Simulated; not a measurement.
# Ti2N2Br2, ωPBEh: a self-consistent calculation at fixed positions

Program: an electronic-structure code (development build), plane waves with its own PAW datasets. The cell is strained, with displaced atoms. It was generated, and needn't be a real material.

## Input

Lengths are in Å, energies in eV and positions fractional. Keys for the starting density, mixing and convergence are left out.

```yaml
crystal:
  lattice:
    - [3.825718, 0.004404, -0.115907]
    - [0.003755, 3.369708, -0.02543]
    - [-0.245922, -0.063266, 8.313457]
  atoms:
    - { symbol: Ti, position: [0.995678, 0.486236, 0.099074], spin: 1.0 }
    - { symbol: Ti, position: [0.494534, 0.992502, 0.93885], spin: 1.0 }
    - { symbol: "N", position: [0.005018, 0.004071, 0.940639] }
    - { symbol: "N", position: [0.508411, 0.483699, 0.063168] }
    - { symbol: Br, position: [0.017819, 0.016215, 0.329373] }
    - { symbol: Br, position: [0.49503, 0.466671, 0.685563] }
kpoints:
  mp_grid: { grid: [3, 3, 1], shift: [0, 0, 0] }
magnetization:
  spin_polarized: true
scf:
  occupations: { method: fermi_dirac }
hamiltonian:
  pseudopotentials: { kind: paw }
  xc: wpbeh
basis:
  ecutwfc: 420
```

## Result

The hybrid ran on the mesh above. Its free energy and density were then corrected to a 5×5×2 mesh, by adding the change that a PBE run showed between the two meshes.

- Free energy: -11345.2041 eV per cell, -1890.8673 eV per atom (its zero depends on the PAW datasets)
- Valence electrons: 48
- k-points at the start of the run: 5
- Spin: collinear, with every site's spin moment under 0.01 μB

Electrons near each atom are the smooth valence density's integral over a sphere (radii in Å: Ti 1.40, N 1.02, Br 1.40). The spheres may overlap, only waves up to 11 Å⁻¹ are summed, and the values aren't ionic charges.

| Atom | Electrons |
|---|---|
| Ti 1 | 11.58 |
| Ti 2 | 11.85 |
| N 3 | 5.03 |
| N 4 | 5.16 |
| Br 5 | 6.15 |
| Br 6 | 6.09 |

Long-wave Fourier components of the smooth valence density, as the integral over the cell of the density times exp(-iG·r), in electrons:

| h k l | d, Å | Re | Im |
|---|---|---|---|
| 0 0 1 | 8.302 | 22.5 | -2.05 |
| 0 0 2 | 4.151 | 9.63 | -1.91 |
| 1 0 0 | 3.821 | -0.04 | -0.52 |
| 1 0 -1 | 3.552 | -1.28 | 11.6 |
| 1 0 1 | 3.394 | -1.01 | -10.6 |
| 0 1 0 | 3.369 | 0.08 | -1.90 |
| 0 1 -1 | 3.139 | 0.94 | -4.44 |
| 0 1 1 | 3.106 | 0.33 | 3.98 |
| 1 0 -2 | 2.899 | -3.04 | 2.84 |
| 0 0 3 | 2.767 | 8.23 | -1.05 |
| 1 0 2 | 2.731 | -1.53 | -2.75 |
| 0 1 -2 | 2.635 | 4.01 | -17.9 |
| 0 1 2 | 2.597 | 1.87 | 18.0 |
| 1 1 0 | 2.529 | -2.56 | -1.19 |

This state isn't known to be the ground state. A hybrid can settle in a wrong state on a partly filled d or f shell, so these values are doubtful.
